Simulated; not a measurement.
# I2As2Se4Au2, r2SCAN: a self-consistent calculation at fixed positions

Program: an electronic-structure code (development build), plane waves with its own PAW datasets. The cell is a known structure type with other elements put in, at an estimated volume. It was generated, and needn't be a real material.

## Input

Lengths are in Å, energies in eV and positions fractional. Keys for the starting density, mixing and convergence are left out.

```yaml
crystal:
  lattice:
    - [0.0, 4.042944, 0.0]
    - [6.671124, -2.021472, 0.0]
    - [0.224361, 0.0, -10.120153]
  atoms:
    - { symbol: I, position: [0.36336, 0.72672, 0.9229] }
    - { symbol: I, position: [0.63664, 0.27328, 0.0771] }
    - { symbol: As, position: [0.29385, 0.5877, 0.31524] }
    - { symbol: As, position: [0.70615, 0.4123, 0.68476] }
    - { symbol: Se, position: [0.07442, 0.14884, 0.74199] }
    - { symbol: Se, position: [0.92558, 0.85116, 0.25801] }
    - { symbol: Se, position: [0.3611, 0.7222, 0.55477] }
    - { symbol: Se, position: [0.6389, 0.2778, 0.44523] }
    - { symbol: Au, position: [0.0, 0.0, 0.5] }
    - { symbol: Au, position: [0.0, 0.0, 0.0] }
kpoints:
  mp_grid: { grid: [5, 3, 2], shift: [0.5, 0.5, 0.5] }
magnetization:
  spin_polarized: false
scf:
  occupations: { method: gaussian, width: 0.0138 }
  lower_state_search: "off"
hamiltonian:
  pseudopotentials: { kind: paw }
  xc: r2scan
basis:
  ecutwfc: 500
```

## Result

- Free energy: -73024.1999 eV per cell, -7302.4200 eV per atom (its zero depends on the PAW datasets)
- Energy extrapolated to zero smearing: -73024.1992 eV per cell
- Valence electrons: 166
- k-points at the start of the run: 15
- Spin: not polarised

Electrons near each atom are the smooth valence density's integral over a sphere (radii in Å: I 1.40, As 1.40, Se 1.40, Au 1.40). The spheres may overlap, only waves up to 11 Å⁻¹ are summed, and the values aren't ionic charges.

| Atom | Electrons |
|---|---|
| I 1 | 15.07 |
| I 2 | 15.07 |
| As 3 | 13.60 |
| As 4 | 13.60 |
| Se 5 | 14.85 |
| Se 6 | 14.85 |
| Se 7 | 14.84 |
| Se 8 | 14.84 |
| Au 9 | 17.73 |
| Au 10 | 17.76 |

Long-wave Fourier components of the smooth valence density, as its integral over the cell times exp(-iG·r), in electrons:

| h k l | d, Å | Re | Im |
|---|---|---|---|
| 0 0 1 | 10.120 | -13.3 | 0.00 |
| 0 1 0 | 6.670 | 18.9 | 0.00 |
| 0 1 1 | 5.627 | 21.4 | 0.00 |
| 0 1 -1 | 5.513 | -3.56 | 0.00 |
| 0 0 2 | 5.060 | 24.1 | 0.00 |
| 0 1 2 | 4.075 | 6.40 | 0.00 |
| 0 1 -2 | 3.989 | 36.9 | 0.00 |
| 1 0 0 | 3.869 | 12.1 | 0.00 |
| 1 -1 0 | 3.869 | 12.1 | 0.00 |
| 1 0 1 | 3.622 | 8.19 | 0.00 |
| 1 -1 -1 | 3.622 | 8.18 | 0.00 |
| 1 0 -1 | 3.606 | -3.41 | 0.00 |
| 1 -1 1 | 3.606 | -3.42 | 0.00 |
| 0 0 3 | 3.373 | 14.2 | 0.00 |

This state isn't known to be the ground state.
